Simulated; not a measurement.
# RhSe2, a composed functional: a self-consistent calculation at fixed positions

Program: an electronic-structure code (development build), plane waves with its own PAW datasets. The cell is a known structure type with other elements put in, at an estimated volume. It was generated, and needn't be a real material.

## Input

Lengths are in Å, energies in eV and positions fractional. Keys for the starting density, mixing and convergence are left out.

```yaml
crystal:
  lattice:
    - [3.2806334, 1.91643437, 0.0]
    - [3.2806334, -1.91643437, 0.0]
    - [2.08402529, 0.0, -14.57020877]
  atoms:
    - { symbol: Rh, position: [0.0, 0.0, 0.0] }
    - { symbol: Se, position: [0.636, 0.636, 0.104] }
    - { symbol: Se, position: [0.363, 0.363, 0.916] }
kpoints:
  mp_grid: { grid: [5, 5, 2], shift: [0.0, 0.0, 0.0] }
magnetization:
  spin_polarized: false
scf:
  occupations: { method: fermi_dirac, width: 0.0422 }
  lower_state_search: "off"
hamiltonian:
  pseudopotentials: { kind: paw }
  xc: { exchange: { rpbe: 0.2, rpw86: 0.8 }, correlation: lyp }
basis:
  ecutwfc: 420
```

## Result

- Free energy: -17431.5697 eV per cell, -5810.5232 eV per atom (its zero depends on the PAW datasets)
- Energy extrapolated to zero smearing: -17431.5493 eV per cell
- Valence electrons: 49
- k-points at the start of the run: 18
- Spin: not polarised

Electrons near each atom are the smooth valence density's integral over a sphere (radii in Å: Rh 1.40, Se 1.40). The spheres may overlap, only waves up to 11 Å⁻¹ are summed, and the values aren't ionic charges.

| Atom | Electrons |
|---|---|
| Rh 1 | 16.18 |
| Se 2 | 14.81 |
| Se 3 | 14.96 |

Long-wave Fourier components of the smooth valence density, as its integral over the cell times exp(-iG·r), in electrons:

| h k l | d, Å | Re | Im |
|---|---|---|---|
| 0 0 1 | 14.570 | 42.6 | -1.65 |
| 0 0 2 | 7.285 | 26.7 | -1.41 |
| 0 0 3 | 4.857 | 8.70 | 1.03 |
| 0 0 4 | 3.643 | -4.36 | 4.28 |
| 0 1 0 | 3.301 | -3.53 | -0.05 |
| 1 0 0 | 3.301 | -3.53 | -0.05 |
| 0 1 1 | 3.271 | 8.65 | 0.17 |
| 1 0 1 | 3.271 | 8.65 | 0.17 |
| 1 1 1 | 3.270 | -3.89 | 0.87 |
| 1 1 0 | 3.248 | 8.09 | -0.03 |
| 0 1 -1 | 3.171 | -10.5 | -1.43 |
| 1 0 -1 | 3.171 | -10.5 | -1.43 |
| 1 1 2 | 3.136 | -10.4 | 2.59 |
| 0 1 2 | 3.091 | 20.8 | -1.21 |

This state isn't known to be the ground state.
